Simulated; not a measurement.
# N3Ca3B, a composed functional: a self-consistent calculation at fixed positions

Program: an electronic-structure code (development build), plane waves with its own PAW datasets. The cell is strained, with displaced atoms. It was generated, and needn't be a real material.

## Input

Lengths are in Å, energies in eV and positions fractional. Keys for the starting density, mixing and convergence are left out.

```yaml
crystal:
  lattice:
    - [3.585274, -0.128304, -0.08085]
    - [-0.128304, 3.384942, -0.071454]
    - [-0.187094, -0.165352, 8.022431]
  atoms:
    - { symbol: "N", position: [0.93734, 0.019993, 0.327323] }
    - { symbol: "N", position: [0.006159, 0.004814, 0.669731] }
    - { symbol: Ca, position: [0.493082, 0.472551, 0.265903] }
    - { symbol: Ca, position: [0.501695, 0.482245, 0.722939] }
    - { symbol: "N", position: [0.450303, 0.514277, 0.997955] }
    - { symbol: Ca, position: [0.013222, 0.04352, 0.997187] }
    - { symbol: B, position: [0.974234, 0.996929, 0.503327] }
kpoints:
  mp_grid: { grid: [3, 3, 1], shift: [0, 0, 0] }
magnetization:
  spin_polarized: false
scf:
  occupations: { method: fermi_dirac, width: 0.0378 }
hamiltonian:
  pseudopotentials: { kind: paw }
  xc:
    exchange: pbe
    correlation: pbe
    exx: { coeff: 0.443, omega: 0.144 }
basis:
  ecutwfc: 420
```

## Result

The hybrid ran on the mesh above. Its free energy and density were then corrected to a 5×5×3 mesh, by adding the change that a PBE run showed between the two meshes.

- Free energy: -6769.0696 eV per cell, -967.0099 eV per atom (its zero depends on the PAW datasets)
- Valence electrons: 48
- k-points at the start of the run: 5
- Spin: not polarised

Electrons near each atom are the smooth valence density's integral over a sphere (radii in Å: N 1.02, Ca 1.40, B 1.15). The spheres may overlap, only waves up to 11 Å⁻¹ are summed, and the values aren't ionic charges.

| Atom | Electrons |
|---|---|
| N 1 | 5.08 |
| N 2 | 5.19 |
| Ca 3 | 8.77 |
| Ca 4 | 8.69 |
| N 5 | 4.93 |
| Ca 6 | 8.72 |
| B 7 | 4.19 |

Long-wave Fourier components of the smooth valence density, as the integral over the cell of the density times exp(-iG·r), in electrons:

| h k l | d, Å | Re | Im |
|---|---|---|---|
| 0 0 1 | 8.010 | 4.41 | 0.13 |
| 0 0 2 | 4.005 | -4.85 | -0.70 |
| 1 0 0 | 3.575 | -1.09 | -0.37 |
| 0 1 0 | 3.376 | -1.09 | -3.64 |
| 1 0 -1 | 3.325 | -2.21 | -2.98 |
| 1 0 1 | 3.207 | 0.14 | -2.13 |
| 0 1 -1 | 3.161 | -0.81 | -0.84 |
| 0 1 1 | 3.063 | -2.01 | -0.64 |
| 1 0 -2 | 2.733 | 10.7 | -2.19 |
| 0 0 3 | 2.670 | 18.1 | 1.09 |
| 0 1 -2 | 2.639 | 8.60 | -0.06 |
| 1 0 2 | 2.605 | 8.32 | -1.18 |
| 1 -1 0 | 2.552 | 23.9 | 2.53 |
| 0 1 2 | 2.527 | 8.83 | 1.14 |

This state isn't known to be the ground state.
